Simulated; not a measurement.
# K2Co6, r2SCAN: a self-consistent calculation at fixed positions

Program: an electronic-structure code (development build), plane waves with its own PAW datasets. The cell is a known structure type with other elements put in, at an estimated volume. It was generated, and needn't be a real material.

## Input

Lengths are in Å, energies in eV and positions fractional. Keys for the starting density, mixing and convergence are left out.

```yaml
crystal:
  lattice:
    - [6.004107, 0.0, 0.0]
    - [-3.002053, 5.199713, 0.0]
    - [0.0, 0.0, 4.789632]
  atoms:
    - { symbol: K, position: [0.3333, 0.6667, 0.25] }
    - { symbol: K, position: [0.6666, 0.3333, 0.75] }
    - { symbol: Co, position: [0.833, 0.666, 0.25] }
    - { symbol: Co, position: [0.167, 0.833, 0.75] }
    - { symbol: Co, position: [0.334, 0.167, 0.25] }
    - { symbol: Co, position: [0.167, 0.334, 0.75] }
    - { symbol: Co, position: [0.833, 0.167, 0.25] }
    - { symbol: Co, position: [0.666, 0.833, 0.75] }
kpoints:
  mp_grid: { grid: [4, 4, 4], shift: [0.0, 0.0, 0.5] }
magnetization:
  spin_polarized: false
scf:
  occupations: { method: fermi_dirac, width: 0.0164 }
  lower_state_search: "off"
hamiltonian:
  pseudopotentials: { kind: paw }
  xc: r2scan
basis:
  ecutwfc: 500
```

## Result

- Free energy: -33855.8404 eV per cell, -4231.9800 eV per atom (its zero depends on the PAW datasets)
- Energy extrapolated to zero smearing: -33855.8270 eV per cell
- Valence electrons: 120
- k-points at the start of the run: 14
- Spin: not polarised

Electrons near each atom are the smooth valence density's integral over a sphere (radii in Å: K 1.40, Co 1.39). The spheres may overlap, only waves up to 11 Å⁻¹ are summed, and the values aren't ionic charges.

| Atom | Electrons |
|---|---|
| K 1 | 8.01 |
| K 2 | 8.01 |
| Co 3 | 16.07 |
| Co 4 | 16.07 |
| Co 5 | 16.07 |
| Co 6 | 16.07 |
| Co 7 | 16.07 |
| Co 8 | 16.07 |

Long-wave Fourier components of the smooth valence density, as its integral over the cell times exp(-iG·r), in electrons:

| h k l | d, Å | Re | Im |
|---|---|---|---|
| 0 1 0 | 5.200 | 7.85 | 0.00 |
| 1 0 0 | 5.200 | 7.84 | 0.00 |
| 1 -1 0 | 5.200 | 7.84 | 0.00 |
| 0 1 1 | 3.523 | -13.6 | 0.00 |
| 0 1 -1 | 3.523 | 13.6 | 0.00 |
| 1 0 1 | 3.523 | 13.6 | 0.00 |
| 1 0 -1 | 3.523 | -13.6 | 0.00 |
| 1 -1 1 | 3.523 | -13.6 | 0.00 |
| 1 -1 -1 | 3.523 | 13.6 | 0.00 |
| 1 1 0 | 3.002 | -15.0 | 0.00 |
| 1 -2 0 | 3.002 | -15.0 | 0.00 |
| 2 -1 0 | 3.002 | -15.0 | 0.01 |
| 0 2 0 | 2.600 | -39.2 | 0.00 |
| 2 0 0 | 2.600 | -39.2 | 0.00 |

This state isn't known to be the ground state.
